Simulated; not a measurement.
# LaO6N3, PBE: a self-consistent calculation at fixed positions

Program: an electronic-structure code (development build), plane waves with its own PAW datasets. The cell is a slab in vacuum. It was generated, and needn't be a real material.

## Input

Lengths are in Å, energies in eV and positions fractional. Keys for the starting density, mixing and convergence are left out.

```yaml
crystal:
  lattice:
    - [6.29123, 0.0, 0.0]
    - [-2.429329, -5.830436, 0.0]
    - [0.0, 0.0, 18.08121831]
  atoms:
    - { symbol: La, position: [0.162197, 0.127266, 0.51652273] }
    - { symbol: O, position: [0.798109, 0.802318, 0.56106398] }
    - { symbol: O, position: [0.108179, 0.519263, 0.48259525] }
    - { symbol: O, position: [0.519571, 0.105344, 0.48694369] }
    - { symbol: O, position: [0.507372, 0.472724, 0.57800161] }
    - { symbol: O, position: [0.049906, 0.791577, 0.42199839] }
    - { symbol: O, position: [0.780245, 0.025747, 0.427483] }
    - { symbol: "N", position: [0.643635, 0.636341, 0.54340476] }
    - { symbol: "N", position: [0.038924, 0.585557, 0.43536265] }
    - { symbol: "N", position: [0.542377, 0.01847, 0.43615534] }
kpoints:
  mp_grid: { grid: [3, 3, 1], shift: [0.5, 0.0, 0.0] }
magnetization:
  spin_polarized: false
scf:
  occupations: { method: fermi_dirac }
hamiltonian:
  pseudopotentials: { kind: paw }
  xc: pbe
basis:
  ecutwfc: 420
efield:
  axis: 3
  dipole_correction: true
```

## Result

- Free energy: -10795.7748 eV per cell, -1079.5775 eV per atom (its zero depends on the PAW datasets)
- Energy extrapolated to zero smearing: -10795.7640 eV per cell
- Valence electrons: 62
- k-points at the start of the run: 5
- Spin: not polarised

Electrons near each atom are the smooth valence density's integral over a sphere (radii in Å: La 1.40, O 0.95, N 1.02). The spheres may overlap, only waves up to 11 Å⁻¹ are summed, and the values aren't ionic charges.

| Atom | Electrons |
|---|---|
| La 1 | 8.09 |
| O 2 | 6.14 |
| O 3 | 6.29 |
| O 4 | 6.32 |
| O 5 | 5.99 |
| O 6 | 5.84 |
| O 7 | 5.56 |
| N 8 | 6.42 |
| N 9 | 6.44 |
| N 10 | 6.02 |

Long-wave Fourier components of the smooth valence density, as its integral over the cell times exp(-iG·r), in electrons:

| h k l | d, Å | Re | Im |
|---|---|---|---|
| 0 0 1 | 18.081 | -57.5 | -3.14 |
| 0 0 2 | 9.041 | 45.2 | 5.43 |
| 0 0 3 | 6.027 | -28.7 | -6.28 |
| 0 1 0 | 5.830 | 5.23 | 5.67 |
| 1 0 0 | 5.807 | 2.69 | 3.70 |
| 0 1 1 | 5.549 | -4.12 | -9.88 |
| 0 1 -1 | 5.549 | -5.78 | 0.65 |
| 1 0 1 | 5.529 | -3.44 | -8.25 |
| 1 0 -1 | 5.529 | -1.50 | 2.54 |
| 1 -1 0 | 5.245 | 4.57 | -3.21 |
| 1 -1 1 | 5.037 | -3.50 | 13.4 |
| 1 -1 -1 | 5.037 | -4.37 | -7.66 |
| 0 1 2 | 4.900 | 2.97 | 10.8 |
| 0 1 -2 | 4.900 | 5.37 | -7.21 |

This state isn't known to be the ground state.
